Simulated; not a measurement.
# I2N2Y3, a composed functional: a self-consistent calculation at fixed positions

Program: an electronic-structure code (development build), plane waves with its own PAW datasets. The cell is a crystal's, with a point defect. It was generated, and needn't be a real material.

## Input

Lengths are in Å, energies in eV and positions fractional. Keys for the starting density, mixing and convergence are left out.

```yaml
crystal:
  lattice:
    - [1.946602, 3.283856, -0.020777]
    - [-1.840416, 3.22255, -0.052858]
    - [0.183542, -0.243226, 21.26673]
  atoms:
    - { symbol: I, position: [0.30947, 0.283471, 0.751974] }
    - { symbol: I, position: [0.594231, 0.687571, 0.249727] }
    - { symbol: "N", position: [0.012848, 0.947813, 0.002571] }
    - { symbol: "N", position: [0.03982, 0.070313, 0.50112] }
    - { symbol: "Y", position: [0.31384, 0.269897, 0.085255] }
    - { symbol: "Y", position: [0.318369, 0.369119, 0.423526] }
    - { symbol: "Y", position: [0.588992, 0.712096, 0.926067] }
kpoints:
  mp_grid: { grid: [5, 6, 1], shift: [0.0, 0.5, 0.5] }
magnetization:
  spin_polarized: false
scf:
  occupations: { method: methfessel_paxton, width: 0.0598 }
  lower_state_search: "off"
hamiltonian:
  pseudopotentials: { kind: paw }
  xc: { exchange: r2scan, correlation: pbe }
total_charge: 1
basis:
  ecutwfc: 500
```

## Result

- Free energy: -27405.2307 eV per cell, -3915.0330 eV per atom (its zero depends on the PAW datasets)
- Energy extrapolated to zero smearing: -27405.2307 eV per cell
- Valence electrons: 76
- k-points at the start of the run: 15
- Spin: not polarised

Electrons near each atom are the smooth valence density's integral over a sphere (radii in Å: I 1.40, N 1.02, Y 1.40). The spheres may overlap, only waves up to 11 Å⁻¹ are summed, and the values aren't ionic charges.

| Atom | Electrons |
|---|---|
| I 1 | 14.81 |
| I 2 | 14.95 |
| N 3 | 4.54 |
| N 4 | 4.26 |
| Y 5 | 8.57 |
| Y 6 | 8.59 |
| Y 7 | 8.59 |

Long-wave Fourier components of the smooth valence density, as its integral over the cell times exp(-iG·r), in electrons:

| h k l | d, Å | Re | Im |
|---|---|---|---|
| 0 0 1 | 21.260 | 9.49 | -5.65 |
| 0 0 2 | 10.630 | -5.91 | 7.39 |
| 0 0 3 | 7.087 | -0.45 | -9.04 |
| 0 0 4 | 5.315 | 28.3 | 7.34 |
| 0 0 5 | 4.252 | -4.51 | -3.37 |
| 0 0 6 | 3.543 | -33.2 | 4.83 |
| 1 0 0 | 3.319 | -15.2 | -12.6 |
| 1 0 1 | 3.281 | 5.74 | 8.30 |
| 1 0 -1 | 3.277 | -13.7 | -1.81 |
| 1 1 0 | 3.251 | -13.5 | -3.38 |
| 0 1 0 | 3.226 | -5.35 | -5.00 |
| 1 1 -1 | 3.225 | 7.13 | 0.55 |
| 1 1 1 | 3.203 | -13.3 | -7.82 |
| 0 1 -1 | 3.202 | -11.5 | 2.96 |

This state isn't known to be the ground state.
